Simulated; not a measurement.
# Ru2Na2O4S2KNi2, PBE: a self-consistent calculation at fixed positions

Program: an electronic-structure code (development build), plane waves with its own PAW datasets. The cell is a stack of two films. It was generated, and needn't be a real material.

## Input

Lengths are in Å, energies in eV and positions fractional. Keys for the starting density, mixing and convergence are left out.

```yaml
crystal:
  lattice:
    - [3.39773, 0.043167, 0.028647]
    - [0.713087, -3.213773, 0.036161]
    - [0.14143, -0.156452, 17.042705]
  atoms:
    - { symbol: Ru, position: [0.973881, 0.587177, 0.083329], spin: -2.0 }
    - { symbol: Ru, position: [0.606102, 0.299902, 0.337061], spin: -2.0 }
    - { symbol: Na, position: [0.278786, 0.897219, 0.196621] }
    - { symbol: Na, position: [0.996806, 0.629155, 0.443429] }
    - { symbol: O, position: [0.636906, 0.2332, 0.133256] }
    - { symbol: O, position: [0.307411, 0.931381, 0.365549] }
    - { symbol: O, position: [0.294672, 0.984518, 0.034091] }
    - { symbol: O, position: [0.944659, 0.58422, 0.277029] }
    - { symbol: S, position: [0.614284, 0.853484, 0.816609] }
    - { symbol: S, position: [0.544291, 0.819789, 0.531756] }
    - { symbol: K, position: [0.068938, 0.309389, 0.679459] }
    - { symbol: Ni, position: [0.565036, 0.349118, 0.930555], spin: 4.46 }
    - { symbol: Ni, position: [0.067598, 0.851392, 0.932472], spin: 4.46 }
kpoints:
  mp_grid: { grid: [5, 6, 1], shift: [0.5, 0.5, 0.0] }
magnetization:
  spin_polarized: true
scf:
  occupations: { method: fermi_dirac, width: 0.1471 }
  lower_state_search: "off"
hamiltonian:
  pseudopotentials: { kind: paw }
  xc: pbe
basis:
  ecutwfc: 420
```

## Result

- Free energy: -32013.0092 eV per cell, -2462.5392 eV per atom (its zero depends on the PAW datasets)
- Valence electrons: 131
- Spin: collinear
- Total spin moment of the cell: about -1.8 μB

Electrons near each atom are the smooth valence density's integral over a sphere (radii in Å: Ru 1.40, Na 1.40, O 0.95, S 1.32, K 1.40, Ni 1.38). The spheres may overlap, only waves up to 11 Å⁻¹ are summed, and the values aren't ionic charges. The spin moments are the program's own, from other spheres that don't overlap.

| Atom | Electrons | Spin moment, μB |
|---|---|---|
| Ru 1 | 15.09 | -0.36 |
| Ru 2 | 15.58 | 0.00 |
| Na 3 | 8.73 | 0.00 |
| Na 4 | 9.01 | 0.00 |
| O 5 | 5.59 | -0.04 |
| O 6 | 5.72 | 0.00 |
| O 7 | 5.57 | -0.04 |
| O 8 | 5.60 | 0.00 |
| S 9 | 5.19 | -0.10 |
| S 10 | 5.18 | 0.00 |
| K 11 | 7.85 | 0.00 |
| Ni 12 | 17.77 | -0.58 |
| Ni 13 | 18.00 | -0.41 |

Long-wave Fourier components of the smooth valence density, as its integral over the cell times exp(-iG·r), in electrons:

| h k l | d, Å | Re | Im |
|---|---|---|---|
| 0 0 1 | 17.039 | 30.1 | -19.4 |
| 0 0 2 | 8.519 | 17.7 | 21.9 |
| 0 0 3 | 5.680 | 17.5 | 9.03 |
| 0 0 4 | 4.260 | -16.4 | 16.9 |
| 0 0 5 | 3.408 | -25.4 | 21.1 |
| 1 0 0 | 3.326 | 5.85 | -1.84 |
| 1 0 1 | 3.272 | 3.09 | -1.10 |
| 1 0 -1 | 3.257 | 2.99 | -4.50 |
| 0 1 0 | 3.222 | -4.66 | 4.77 |
| 0 1 1 | 3.177 | 5.96 | 5.26 |
| 0 1 -1 | 3.155 | 0.97 | -0.68 |
| 1 0 2 | 3.112 | 0.35 | -12.5 |
| 1 0 -2 | 3.086 | 11.5 | 10.0 |
| 0 1 2 | 3.033 | -0.91 | 10.5 |

This state isn't known to be the ground state.
